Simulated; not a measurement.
# Se6HfK2, a composed functional: a self-consistent calculation at fixed positions

Program: an electronic-structure code (development build), plane waves with its own PAW datasets. The cell is a known structure type with other elements put in, at an estimated volume. It was generated, and needn't be a real material.

## Input

Lengths are in Å, energies in eV and positions fractional. Keys for the starting density, mixing and convergence are left out.

```yaml
crystal:
  lattice:
    - [0.0, 5.190328, 5.190328]
    - [5.190328, 0.0, 5.190328]
    - [5.190328, 5.190328, 0.0]
  atoms:
    - { symbol: Se, position: [0.7563, 0.2437, 0.2437] }
    - { symbol: Se, position: [0.2437, 0.7563, 0.2437] }
    - { symbol: Se, position: [0.2437, 0.7563, 0.7563] }
    - { symbol: Se, position: [0.7563, 0.2437, 0.7563] }
    - { symbol: Se, position: [0.2437, 0.2437, 0.7563] }
    - { symbol: Se, position: [0.7563, 0.7563, 0.2437] }
    - { symbol: Hf, position: [0.0, 0.0, 0.0] }
    - { symbol: K, position: [0.25, 0.25, 0.25] }
    - { symbol: K, position: [0.75, 0.75, 0.75] }
kpoints:
  mp_grid: { grid: [2, 2, 2], shift: [0, 0, 0] }
magnetization:
  spin_polarized: false
scf:
  occupations: { method: fermi_dirac }
hamiltonian:
  pseudopotentials: { kind: paw }
  xc: { exchange: pbe, correlation: pbe, exx: { coeff: 0.246 } }
basis:
  ecutwfc: 420
```

## Result

The hybrid ran on the mesh above. Its free energy and density were then corrected to a 3×3×3 mesh, by adding the change that a PBE run showed between the two meshes.

- Free energy: -51622.6006 eV per cell, -5735.8445 eV per atom (its zero depends on the PAW datasets)
- Valence electrons: 140
- k-points at the start of the run: 3
- Spin: not polarised

Electrons near each atom are the smooth valence density's integral over a sphere (radii in Å: Se 1.40, Hf 1.40, K 1.40). The spheres may overlap, only waves up to 11 Å⁻¹ are summed, and the values aren't ionic charges.

| Atom | Electrons |
|---|---|
| Se 1 | 14.78 |
| Se 2 | 14.78 |
| Se 3 | 14.78 |
| Se 4 | 14.78 |
| Se 5 | 14.78 |
| Se 6 | 14.78 |
| Hf 7 | 24.30 |
| K 8 | 7.76 |
| K 9 | 7.76 |

Long-wave Fourier components of the smooth valence density, as its integral over the cell times exp(-iG·r), in electrons:

| h k l | d, Å | Re | Im |
|---|---|---|---|
| 0 0 1 | 5.993 | 26.4 | 0.00 |
| 0 1 0 | 5.993 | 26.4 | 0.00 |
| 1 0 0 | 5.993 | 26.4 | 0.00 |
| 1 1 1 | 5.993 | 26.4 | 0.00 |
| 0 1 1 | 5.190 | 35.9 | 0.00 |
| 1 0 1 | 5.190 | 35.9 | 0.00 |
| 1 1 0 | 5.190 | 35.9 | 0.00 |
| 0 1 -1 | 3.670 | 7.01 | 0.00 |
| 1 0 -1 | 3.670 | 7.01 | 0.00 |
| 1 1 2 | 3.670 | 7.01 | 0.00 |
| 1 2 1 | 3.670 | 7.01 | 0.00 |
| 1 -1 0 | 3.670 | 7.01 | 0.00 |
| 2 1 1 | 3.670 | 7.01 | 0.00 |
| 0 1 2 | 3.130 | 16.9 | 0.00 |

This state isn't known to be the ground state.
